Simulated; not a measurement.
# NSnCa3, r2SCAN: a self-consistent calculation at fixed positions

Program: an electronic-structure code (development build), plane waves with its own PAW datasets. The cell is a known structure type with other elements put in, then strained and with its atoms displaced. It was generated, and needn't be a real material.

## Input

Lengths are in Å, energies in eV and positions fractional. Keys for the starting density, mixing and convergence are left out.

```yaml
crystal:
  lattice:
    - [4.947741, 0.027271, -0.020742]
    - [0.027271, 4.906589, 0.028349]
    - [-0.020742, 0.028349, 4.915764]
  atoms:
    - { symbol: "N", position: [0.507887, 0.513459, 0.402334] }
    - { symbol: Sn, position: [0.980781, 0.014713, 0.982394] }
    - { symbol: Ca, position: [0.059047, 0.497502, 0.502698] }
    - { symbol: Ca, position: [0.52808, 0.039705, 0.526517] }
    - { symbol: Ca, position: [0.446011, 0.495744, 0.958415] }
kpoints:
  mp_grid: { grid: [4, 4, 4], shift: [0.5, 0.5, 0.5] }
magnetization:
  spin_polarized: false
scf:
  occupations: { method: fermi_dirac }
  lower_state_search: "off"
hamiltonian:
  pseudopotentials: { kind: paw }
  xc: r2scan
basis:
  ecutwfc: 500
```

## Result

- Free energy: -11891.8590 eV per cell, -2378.3718 eV per atom (its zero depends on the PAW datasets)
- Energy extrapolated to zero smearing: -11891.7906 eV per cell
- Valence electrons: 49
- k-points at the start of the run: 32
- Spin: not polarised

Electrons near each atom are the smooth valence density's integral over a sphere (radii in Å: N 1.02, Sn 1.40, Ca 1.40). The spheres may overlap, only waves up to 11 Å⁻¹ are summed, and the values aren't ionic charges.

| Atom | Electrons |
|---|---|
| N 1 | 4.75 |
| Sn 2 | 12.29 |
| Ca 3 | 8.55 |
| Ca 4 | 8.50 |
| Ca 5 | 8.60 |

Long-wave Fourier components of the smooth valence density, as the integral over the cell of the density times exp(-iG·r), in electrons:

| h k l | d, Å | Re | Im |
|---|---|---|---|
| 1 0 0 | 4.947 | -1.05 | -2.41 |
| 0 0 1 | 4.915 | -0.35 | 1.94 |
| 0 1 0 | 4.906 | -1.29 | -2.87 |
| 1 1 0 | 3.503 | 7.51 | 6.77 |
| 1 0 -1 | 3.502 | 6.55 | -0.78 |
| 0 1 1 | 3.493 | 7.26 | 2.96 |
| 1 0 1 | 3.472 | 7.28 | 1.03 |
| 1 -1 0 | 3.464 | 6.93 | 5.91 |
| 0 1 -1 | 3.452 | 5.99 | -2.27 |
| 1 1 1 | 2.856 | 18.5 | -2.30 |
| 1 -1 -1 | 2.851 | 20.5 | 2.25 |
| 1 1 -1 | 2.850 | 20.8 | -0.95 |
| 1 -1 1 | 2.813 | 19.2 | 0.73 |
| 2 0 0 | 2.474 | 20.9 | -0.45 |

This state isn't known to be the ground state.
